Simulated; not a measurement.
# Pb2Li7, PBE: a self-consistent calculation at fixed positions

Program: an electronic-structure code (development build), plane waves with its own PAW datasets. The cell is strained, with displaced atoms. It was generated, and needn't be a real material.

## Input

Lengths are in Å, energies in eV and positions fractional. Keys for the starting density, mixing and convergence are left out.

```yaml
crystal:
  lattice:
    - [4.86881, 0.073206, 0.026789]
    - [-2.371007, 4.088688, 0.02307]
    - [0.04843, 0.07612, 9.089018]
  atoms:
    - { symbol: Pb, position: [0.316515, 0.652916, 0.252233] }
    - { symbol: Pb, position: [0.669291, 0.340235, 0.752499] }
    - { symbol: Li, position: [0.333599, 0.652842, 0.890699] }
    - { symbol: Li, position: [0.704482, 0.346133, 0.073091] }
    - { symbol: Li, position: [0.341875, 0.679853, 0.584651] }
    - { symbol: Li, position: [0.663332, 0.321549, 0.421284] }
    - { symbol: Li, position: [0.010262, 0.002127, 0.333712] }
    - { symbol: Li, position: [0.018457, 0.021875, 0.659495] }
    - { symbol: Li, position: [0.98187, 0.980891, 0.00249] }
kpoints:
  mp_grid: { grid: [4, 5, 2], shift: [0.5, 0.0, 0.0] }
magnetization:
  spin_polarized: false
scf:
  occupations: { method: fermi_dirac }
  lower_state_search: "off"
hamiltonian:
  pseudopotentials: { kind: paw }
  xc: pbe
basis:
  ecutwfc: 420
```

## Result

- Free energy: -25248.1776 eV per cell, -2805.3531 eV per atom (its zero depends on the PAW datasets)
- Energy extrapolated to zero smearing: -25248.1386 eV per cell
- Valence electrons: 49
- k-points at the start of the run: 20
- Spin: not polarised

Electrons near each atom are the smooth valence density's integral over a sphere (radii in Å: Pb 1.40, Li 1.40). The spheres may overlap, only waves up to 11 Å⁻¹ are summed, and the values aren't ionic charges.

| Atom | Electrons |
|---|---|
| Pb 1 | 12.07 |
| Pb 2 | 12.10 |
| Li 3 | 2.56 |
| Li 4 | 2.55 |
| Li 5 | 2.56 |
| Li 6 | 2.54 |
| Li 7 | 2.64 |
| Li 8 | 2.61 |
| Li 9 | 2.44 |

Long-wave Fourier components of the smooth valence density, as its integral over the cell times exp(-iG·r), in electrons:

| h k l | d, Å | Re | Im |
|---|---|---|---|
| 0 0 1 | 9.088 | -0.30 | 0.52 |
| 0 0 2 | 4.544 | -16.7 | 0.80 |
| 1 0 0 | 4.248 | -6.50 | -0.31 |
| 1 -1 0 | 4.137 | -7.95 | 0.00 |
| 0 1 0 | 4.123 | -8.87 | -0.32 |
| 1 0 1 | 3.875 | -12.5 | -0.29 |
| 1 0 -1 | 3.822 | 13.3 | 2.32 |
| 0 1 1 | 3.779 | 11.4 | -0.03 |
| 1 -1 1 | 3.766 | 12.2 | 0.09 |
| 1 -1 -1 | 3.765 | -12.2 | -0.49 |
| 0 1 -1 | 3.731 | -12.3 | 0.03 |
| 1 0 2 | 3.131 | 5.70 | 0.81 |
| 0 1 2 | 3.080 | 6.88 | -0.76 |
| 1 0 -2 | 3.076 | 5.16 | 2.30 |

This state isn't known to be the ground state.
